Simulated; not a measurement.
# Nb3CsO10Sr2, r2SCAN: a self-consistent calculation at fixed positions

Program: an electronic-structure code (development build), plane waves with its own PAW datasets. The cell matches entry 1526805 of the Crystallography Open Database, at 1.029 times its volume per atom.

## Input

Lengths are in Å, energies in eV and positions fractional. Keys for the starting density, mixing and convergence are left out.

```yaml
crystal:
  lattice:
    - [3.94525705, 0.0, 0.0]
    - [0.0, 3.94525705, 0.0]
    - [0.0, 0.0, 15.56214452]
  atoms:
    - { symbol: Nb, position: [0.0, 0.0, 0.2839] }
    - { symbol: Nb, position: [0.0, 0.0, 0.7161] }
    - { symbol: Cs, position: [0.5, 0.5, 0.5] }
    - { symbol: Nb, position: [0.0, 0.0, 0.0] }
    - { symbol: O, position: [0.0, 0.0, 0.128] }
    - { symbol: O, position: [0.0, 0.0, 0.872] }
    - { symbol: O, position: [0.0, 0.5, 0.0] }
    - { symbol: O, position: [0.5, 0.0, 0.0] }
    - { symbol: Sr, position: [0.5, 0.5, 0.1445] }
    - { symbol: Sr, position: [0.5, 0.5, 0.8555] }
    - { symbol: O, position: [0.0, 0.0, 0.39] }
    - { symbol: O, position: [0.0, 0.0, 0.61] }
    - { symbol: O, position: [0.0, 0.5, 0.258] }
    - { symbol: O, position: [0.5, 0.0, 0.258] }
    - { symbol: O, position: [0.0, 0.5, 0.742] }
    - { symbol: O, position: [0.5, 0.0, 0.742] }
kpoints:
  mp_grid: { grid: [5, 5, 2], shift: [0.5, 0.5, 0.5] }
magnetization:
  spin_polarized: false
scf:
  occupations: { method: gaussian, width: 0.2182 }
  lower_state_search: "off"
hamiltonian:
  pseudopotentials: { kind: paw }
  xc: r2scan
basis:
  ecutwfc: 500
```

## Result

- Free energy: -32195.3066 eV per cell, -2012.2067 eV per atom (its zero depends on the PAW datasets)
- Energy extrapolated to zero smearing: -32195.3066 eV per cell
- Valence electrons: 128
- k-points at the start of the run: 6
- Spin: not polarised

Electrons near each atom are the smooth valence density's integral over a sphere (radii in Å: Nb 1.40, Cs 1.40, O 0.95, Sr 1.40). The spheres may overlap, only waves up to 11 Å⁻¹ are summed, and the values aren't ionic charges.

| Atom | Electrons |
|---|---|
| Nb 1 | 12.53 |
| Nb 2 | 12.53 |
| Cs 3 | 6.68 |
| Nb 4 | 12.07 |
| O 5 | 5.73 |
| O 6 | 5.73 |
| O 7 | 5.82 |
| O 8 | 5.82 |
| Sr 9 | 8.02 |
| Sr 10 | 8.02 |
| O 11 | 5.90 |
| O 12 | 5.90 |
| O 13 | 5.80 |
| O 14 | 5.80 |
| O 15 | 5.80 |
| O 16 | 5.80 |

Long-wave Fourier components of the smooth valence density, as its integral over the cell times exp(-iG·r), in electrons:

| h k l | d, Å | Re | Im |
|---|---|---|---|
| 0 0 1 | 15.562 | 20.3 | 0.00 |
| 0 0 2 | 7.781 | -16.1 | 0.00 |
| 0 0 3 | 5.187 | 13.9 | 0.00 |
| 0 1 0 | 3.945 | 29.3 | 0.00 |
| 1 0 0 | 3.945 | 29.3 | 0.00 |
| 0 0 4 | 3.890 | 23.7 | 0.00 |
| 0 1 1 | 3.824 | 1.10 | 0.00 |
| 0 1 -1 | 3.824 | 1.10 | 0.00 |
| 1 0 1 | 3.824 | 1.10 | 0.00 |
| 1 0 -1 | 3.824 | 1.10 | 0.00 |
| 0 1 2 | 3.519 | -6.02 | 0.00 |
| 0 1 -2 | 3.519 | -6.02 | 0.00 |
| 1 0 2 | 3.519 | -6.02 | 0.00 |
| 1 0 -2 | 3.519 | -6.02 | 0.00 |

This state isn't known to be the ground state.
